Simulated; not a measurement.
# Cu3Mg2, PBE: a self-consistent calculation at fixed positions

Program: an electronic-structure code (development build), plane waves with its own PAW datasets. The cell is a crystal's, with a point defect. It was generated, and needn't be a real material.

## Input

Lengths are in Å, energies in eV and positions fractional. Keys for the starting density, mixing and convergence are left out.

```yaml
crystal:
  lattice:
    - [-0.003246, 3.491458, 3.489927]
    - [3.490086, -0.001778, 3.488458]
    - [3.489921, 3.489825, -0.001612]
  atoms:
    - { symbol: Cu, position: [0.639552, 0.655775, 0.644678] }
    - { symbol: Cu, position: [0.647737, 0.636751, 0.132068] }
    - { symbol: Cu, position: [0.638108, 0.099296, 0.66453] }
    - { symbol: Mg, position: [0.97701, 0.00744, 0.039956] }
    - { symbol: Mg, position: [0.26553, 0.216585, 0.265254] }
kpoints:
  mp_grid: { grid: [5, 5, 5], shift: [0.0, 0.0, 0.0] }
magnetization:
  spin_polarized: false
scf:
  occupations: { method: fermi_dirac }
  lower_state_search: "off"
hamiltonian:
  pseudopotentials: { kind: paw }
  xc: pbe
basis:
  ecutwfc: 420
```

## Result

- Free energy: -23722.7220 eV per cell, -4744.5444 eV per atom (its zero depends on the PAW datasets)
- Energy extrapolated to zero smearing: -23722.6768 eV per cell
- Valence electrons: 77
- k-points at the start of the run: 63
- Spin: not polarised

Electrons near each atom are the smooth valence density's integral over a sphere (radii in Å: Cu 1.40, Mg 1.40). The spheres may overlap, only waves up to 11 Å⁻¹ are summed, and the values aren't ionic charges.

| Atom | Electrons |
|---|---|
| Cu 1 | 18.66 |
| Cu 2 | 18.65 |
| Cu 3 | 18.67 |
| Mg 4 | 8.92 |
| Mg 5 | 8.92 |

Long-wave Fourier components of the smooth valence density, as its integral over the cell times exp(-iG·r), in electrons:

| h k l | d, Å | Re | Im |
|---|---|---|---|
| 1 0 0 | 4.034 | -23.5 | 31.1 |
| 0 1 0 | 4.031 | 3.15 | 8.16 |
| 0 0 1 | 4.031 | -0.38 | 4.90 |
| 1 1 1 | 4.029 | -4.51 | -4.81 |
| 0 1 1 | 3.492 | -1.95 | 13.0 |
| 1 0 1 | 3.491 | -5.34 | -13.9 |
| 1 1 0 | 3.490 | -8.93 | -14.6 |
| 1 -1 0 | 2.470 | 25.8 | 2.93 |
| 1 0 -1 | 2.470 | 25.3 | 6.37 |
| 0 1 -1 | 2.468 | 0.51 | -2.48 |
| 2 1 1 | 2.468 | 26.0 | -2.67 |
| 1 1 2 | 2.468 | 0.60 | 2.21 |
| 1 2 1 | 2.467 | 1.14 | 3.37 |
| 1 -1 -1 | 2.107 | 17.2 | 14.8 |

This state isn't known to be the ground state.
